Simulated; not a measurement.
# Se2Au2, a composed functional: a self-consistent calculation at fixed positions

Program: an electronic-structure code (development build), plane waves with its own PAW datasets. The cell is strained, with displaced atoms. It was generated, and needn't be a real material.

## Input

Lengths are in Å, energies in eV and positions fractional. Keys for the starting density, mixing and convergence are left out.

```yaml
crystal:
  lattice:
    - [0.091848, 3.52128, -0.07025]
    - [4.085289, -1.655891, -0.002559]
    - [1.764322, 0.158784, -5.823225]
  atoms:
    - { symbol: Se, position: [0.212866, 0.334177, 0.22222] }
    - { symbol: Se, position: [0.844162, 0.684058, 0.735982] }
    - { symbol: Au, position: [0.446875, 0.981077, 0.505412] }
    - { symbol: Au, position: [0.009819, 0.975975, 0.999436] }
kpoints:
  mp_grid: { grid: [4, 3, 2], shift: [0, 0, 0] }
magnetization:
  spin_polarized: false
scf:
  occupations: { method: fermi_dirac }
hamiltonian:
  pseudopotentials: { kind: paw }
  xc:
    exchange: hjs_pbesol
    correlation: pbesol
    exx: { coeff: 0.169, omega: 0.213 }
basis:
  ecutwfc: 420
```

## Result

The hybrid ran on the mesh above. Its free energy and density were then corrected to a 6×5×3 mesh, by adding the change that a PBEsol run showed between the two meshes.

- Free energy: -36934.1338 eV per cell, -9233.5334 eV per atom (its zero depends on the PAW datasets)
- Valence electrons: 70
- k-points at the start of the run: 14
- Spin: not polarised

Electrons near each atom are the smooth valence density's integral over a sphere (radii in Å: Se 1.40, Au 1.40). The spheres may overlap, only waves up to 11 Å⁻¹ are summed, and the values aren't ionic charges.

| Atom | Electrons |
|---|---|
| Se 1 | 15.24 |
| Se 2 | 15.52 |
| Au 3 | 18.13 |
| Au 4 | 18.09 |

Long-wave Fourier components of the smooth valence density, as the integral over the cell of the density times exp(-iG·r), in electrons:

| h k l | d, Å | Re | Im |
|---|---|---|---|
| 0 0 1 | 5.803 | 1.28 | 0.77 |
| 0 1 0 | 3.941 | 16.7 | 4.42 |
| 0 1 1 | 3.832 | -22.4 | -0.69 |
| 1 0 0 | 3.257 | 9.70 | -6.48 |
| 1 -1 0 | 3.167 | 14.1 | -6.94 |
| 1 0 1 | 3.055 | 3.51 | 3.78 |
| 0 0 2 | 2.902 | 2.19 | -6.19 |
| 0 1 -1 | 2.886 | 18.1 | -3.56 |
| 1 -1 -1 | 2.884 | 6.70 | 4.29 |
| 0 1 2 | 2.761 | 29.1 | 3.85 |
| 1 -1 1 | 2.686 | 36.7 | -0.15 |
| 1 0 -1 | 2.665 | 37.9 | -2.56 |
| 1 0 2 | 2.361 | -8.33 | -3.59 |
| 1 -1 -2 | 2.235 | -11.0 | 0.34 |

This state isn't known to be the ground state.
